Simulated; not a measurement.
# Sc3CoC4, r2SCAN: a self-consistent calculation at fixed positions

Program: an electronic-structure code (development build), plane waves with its own PAW datasets. The cell is strained, with displaced atoms. It was generated, and needn't be a real material.

## Input

Lengths are in Å, energies in eV and positions fractional. Keys for the starting density, mixing and convergence are left out.

```yaml
crystal:
  lattice:
    - [0.036199, 4.401904, 0.016257]
    - [3.441259, 0.028023, 0.019937]
    - [1.703422, 2.192676, -5.959547]
  atoms:
    - { symbol: Sc, position: [0.02274, 0.478589, 0.995881] }
    - { symbol: Sc, position: [0.704458, 0.685392, 0.60821] }
    - { symbol: Sc, position: [0.33007, 0.346453, 0.344248] }
    - { symbol: Co, position: [0.491773, 0.064427, 0.011192] }
    - { symbol: C, position: [0.022247, 0.883955, 0.275984] }
    - { symbol: C, position: [0.687387, 0.883511, 0.275748] }
    - { symbol: C, position: [0.983322, 0.097988, 0.718691] }
    - { symbol: C, position: [0.293684, 0.151447, 0.763769] }
kpoints:
  mp_grid: { grid: [4, 5, 3], shift: [0.5, 0.5, 0.5] }
magnetization:
  spin_polarized: false
scf:
  occupations: { method: gaussian, width: 0.1508 }
  lower_state_search: "off"
hamiltonian:
  pseudopotentials: { kind: paw }
  xc: r2scan
basis:
  ecutwfc: 500
```

## Result

- Free energy: -12562.5344 eV per cell, -1570.3168 eV per atom (its zero depends on the PAW datasets)
- Energy extrapolated to zero smearing: -12562.5168 eV per cell
- Valence electrons: 66
- k-points at the start of the run: 30
- Spin: not polarised

Electrons near each atom are the smooth valence density's integral over a sphere (radii in Å: Sc 1.40, Co 1.39, C 1.06). The spheres may overlap, only waves up to 11 Å⁻¹ are summed, and the values aren't ionic charges.

| Atom | Electrons |
|---|---|
| Sc 1 | 9.92 |
| Sc 2 | 10.00 |
| Sc 3 | 9.95 |
| Co 4 | 17.09 |
| C 5 | 4.14 |
| C 6 | 4.14 |
| C 7 | 3.95 |
| C 8 | 4.03 |

Long-wave Fourier components of the smooth valence density, as its integral over the cell times exp(-iG·r), in electrons:

| h k l | d, Å | Re | Im |
|---|---|---|---|
| 0 0 1 | 5.977 | 10.9 | -2.71 |
| 1 0 0 | 4.140 | -8.62 | -1.46 |
| 1 0 1 | 4.121 | -9.33 | -1.31 |
| 0 1 0 | 3.317 | 6.26 | -5.61 |
| 0 1 1 | 3.296 | 6.68 | -8.17 |
| 0 0 2 | 2.989 | 8.86 | -0.73 |
| 1 0 -1 | 2.965 | 0.64 | -6.44 |
| 1 0 2 | 2.943 | 2.59 | 2.53 |
| 1 1 1 | 2.732 | -1.85 | 3.87 |
| 1 -1 0 | 2.689 | 0.28 | -3.66 |
| 0 1 -1 | 2.619 | 9.71 | -7.34 |
| 0 1 2 | 2.589 | 7.77 | -4.41 |
| 1 1 0 | 2.498 | -22.7 | 5.72 |
| 1 1 2 | 2.472 | -23.2 | 3.05 |

This state isn't known to be the ground state.
